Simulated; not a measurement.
# F6TlCs3O, a composed functional: a self-consistent calculation at fixed positions

Program: an electronic-structure code (development build), plane waves with its own PAW datasets. The cell is a crystal's, with a point defect. It was generated, and needn't be a real material.

## Input

Lengths are in Å, energies in eV and positions fractional. Keys for the starting density, mixing and convergence are left out.

```yaml
crystal:
  lattice:
    - [-0.00831, 6.965165, 0.027428]
    - [6.954152, -0.00831, 0.00933]
    - [3.466298, 3.458957, -4.917229]
  atoms:
    - { symbol: F, position: [0.002259, 0.298018, 0.989359] }
    - { symbol: F, position: [0.280568, 0.003081, 0.003606] }
    - { symbol: F, position: [0.995432, 0.708354, 0.018446] }
    - { symbol: F, position: [0.716599, 0.0034, 0.996359] }
    - { symbol: Tl, position: [0.980939, 0.001696, 0.009814] }
    - { symbol: F, position: [0.216544, 0.206357, 0.568845] }
    - { symbol: F, position: [0.793112, 0.790796, 0.414713] }
    - { symbol: Cs, position: [0.498134, 0.495612, 0.011116] }
    - { symbol: Cs, position: [0.736663, 0.242726, 0.508949] }
    - { symbol: Cs, position: [0.243332, 0.749961, 0.486811] }
    - { symbol: O, position: [0.85902, 0.712694, 0.008414] }
kpoints:
  mp_grid: { grid: [3, 3, 4], shift: [0.5, 0.5, 0.0] }
magnetization:
  spin_polarized: false
scf:
  occupations: { method: fermi_dirac }
  lower_state_search: "off"
hamiltonian:
  pseudopotentials: { kind: paw }
  xc: { exchange: r2scan, correlation: pbe }
basis:
  ecutwfc: 500
```

## Result

- Free energy: -33931.9715 eV per cell, -3084.7247 eV per atom (its zero depends on the PAW datasets)
- Energy extrapolated to zero smearing: -33931.9715 eV per cell
- Valence electrons: 88
- k-points at the start of the run: 19
- Spin: not polarised

Electrons near each atom are the smooth valence density's integral over a sphere (radii in Å: F 0.96, Tl 1.40, Cs 1.40, O 0.95). The spheres may overlap, only waves up to 11 Å⁻¹ are summed, and the values aren't ionic charges.

| Atom | Electrons |
|---|---|
| F 1 | 6.79 |
| F 2 | 6.77 |
| F 3 | 8.24 |
| F 4 | 6.84 |
| Tl 5 | 12.01 |
| F 6 | 6.74 |
| F 7 | 6.78 |
| Cs 8 | 6.70 |
| Cs 9 | 6.71 |
| Cs 10 | 6.71 |
| O 11 | 7.57 |

Long-wave Fourier components of the smooth valence density, as its integral over the cell times exp(-iG·r), in electrons:

| h k l | d, Å | Re | Im |
|---|---|---|---|
| 1 0 0 | 5.712 | 21.0 | 5.55 |
| 0 1 0 | 5.692 | 16.3 | 4.76 |
| 0 1 1 | 5.678 | 17.4 | 4.87 |
| 1 0 1 | 5.670 | 20.6 | 5.06 |
| 0 0 1 | 4.936 | 23.8 | -2.31 |
| 1 -1 0 | 4.927 | 14.6 | -4.06 |
| 1 1 1 | 4.915 | 6.63 | 1.92 |
| 1 1 0 | 3.496 | -1.23 | 3.72 |
| 1 -1 -1 | 3.493 | 7.79 | -0.69 |
| 2 0 1 | 3.482 | 31.1 | 6.63 |
| 1 -1 1 | 3.481 | 5.08 | -3.30 |
| 0 2 1 | 3.477 | 28.7 | -1.08 |
| 1 1 2 | 3.470 | 0.23 | 1.82 |
| 1 0 -1 | 2.984 | 8.37 | 5.48 |

This state isn't known to be the ground state.
